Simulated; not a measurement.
# As6Ir6Mg, r2SCAN: a self-consistent calculation at fixed positions

Program: an electronic-structure code (development build), plane waves with its own PAW datasets. The cell is a known structure type with other elements put in, at an estimated volume. It was generated, and needn't be a real material.

## Input

Lengths are in Å, energies in eV and positions fractional. Keys for the starting density, mixing and convergence are left out.

```yaml
crystal:
  lattice:
    - [5.479369, 0.0, 0.0]
    - [-2.739685, 4.745275, 0.0]
    - [0.0, 0.0, 8.36844]
  atoms:
    - { symbol: As, position: [0.3333, 0.6667, 0.0] }
    - { symbol: As, position: [0.6666, 0.3333, 0.0] }
    - { symbol: Ir, position: [0.0, 0.5, 0.24961] }
    - { symbol: Ir, position: [0.5, 0.0, 0.24961] }
    - { symbol: Ir, position: [0.5, 0.5, 0.24961] }
    - { symbol: Ir, position: [0.5, 0.0, 0.75039] }
    - { symbol: Ir, position: [0.0, 0.5, 0.75039] }
    - { symbol: Ir, position: [0.5, 0.5, 0.75039] }
    - { symbol: As, position: [0.0, 0.0, 0.33851] }
    - { symbol: As, position: [0.0, 0.0, 0.66149] }
    - { symbol: Mg, position: [0.0, 0.0, 0.0] }
    - { symbol: As, position: [0.3333, 0.6667, 0.5] }
    - { symbol: As, position: [0.6666, 0.3333, 0.5] }
kpoints:
  mp_grid: { grid: [4, 4, 2], shift: [0.0, 0.0, 0.5] }
magnetization:
  spin_polarized: false
scf:
  occupations: { method: fermi_dirac }
  lower_state_search: "off"
hamiltonian:
  pseudopotentials: { kind: paw }
  xc: r2scan
basis:
  ecutwfc: 500
```

## Result

- Free energy: -102804.2708 eV per cell, -7908.0208 eV per atom (its zero depends on the PAW datasets)
- Energy extrapolated to zero smearing: -102804.1811 eV per cell
- Valence electrons: 202
- k-points at the start of the run: 7
- Spin: not polarised

Electrons near each atom are the smooth valence density's integral over a sphere (radii in Å: As 1.40, Ir 1.40, Mg 1.40). The spheres may overlap, only waves up to 11 Å⁻¹ are summed, and the values aren't ionic charges.

| Atom | Electrons |
|---|---|
| As 1 | 14.30 |
| As 2 | 14.30 |
| Ir 3 | 16.12 |
| Ir 4 | 16.12 |
| Ir 5 | 16.12 |
| Ir 6 | 16.12 |
| Ir 7 | 16.12 |
| Ir 8 | 16.12 |
| As 9 | 13.92 |
| As 10 | 13.92 |
| Mg 11 | 8.68 |
| As 12 | 14.22 |
| As 13 | 14.22 |

Long-wave Fourier components of the smooth valence density, as its integral over the cell times exp(-iG·r), in electrons:

| h k l | d, Å | Re | Im |
|---|---|---|---|
| 0 0 1 | 8.368 | -5.32 | 0.00 |
| 0 1 0 | 4.745 | -18.9 | 0.00 |
| 1 -1 0 | 4.745 | -18.9 | -0.01 |
| 1 0 0 | 4.745 | -18.9 | -0.01 |
| 0 0 2 | 4.184 | -31.6 | 0.00 |
| 0 1 1 | 4.128 | -4.65 | 0.00 |
| 0 1 -1 | 4.128 | -4.65 | 0.00 |
| 1 0 1 | 4.128 | -4.65 | 0.00 |
| 1 0 -1 | 4.128 | -4.65 | 0.00 |
| 1 -1 1 | 4.128 | -4.65 | 0.00 |
| 1 -1 -1 | 4.128 | -4.65 | 0.00 |
| 0 1 2 | 3.138 | -1.88 | 0.00 |
| 0 1 -2 | 3.138 | -1.88 | 0.00 |
| 1 0 2 | 3.138 | -1.89 | -0.01 |

This state isn't known to be the ground state.
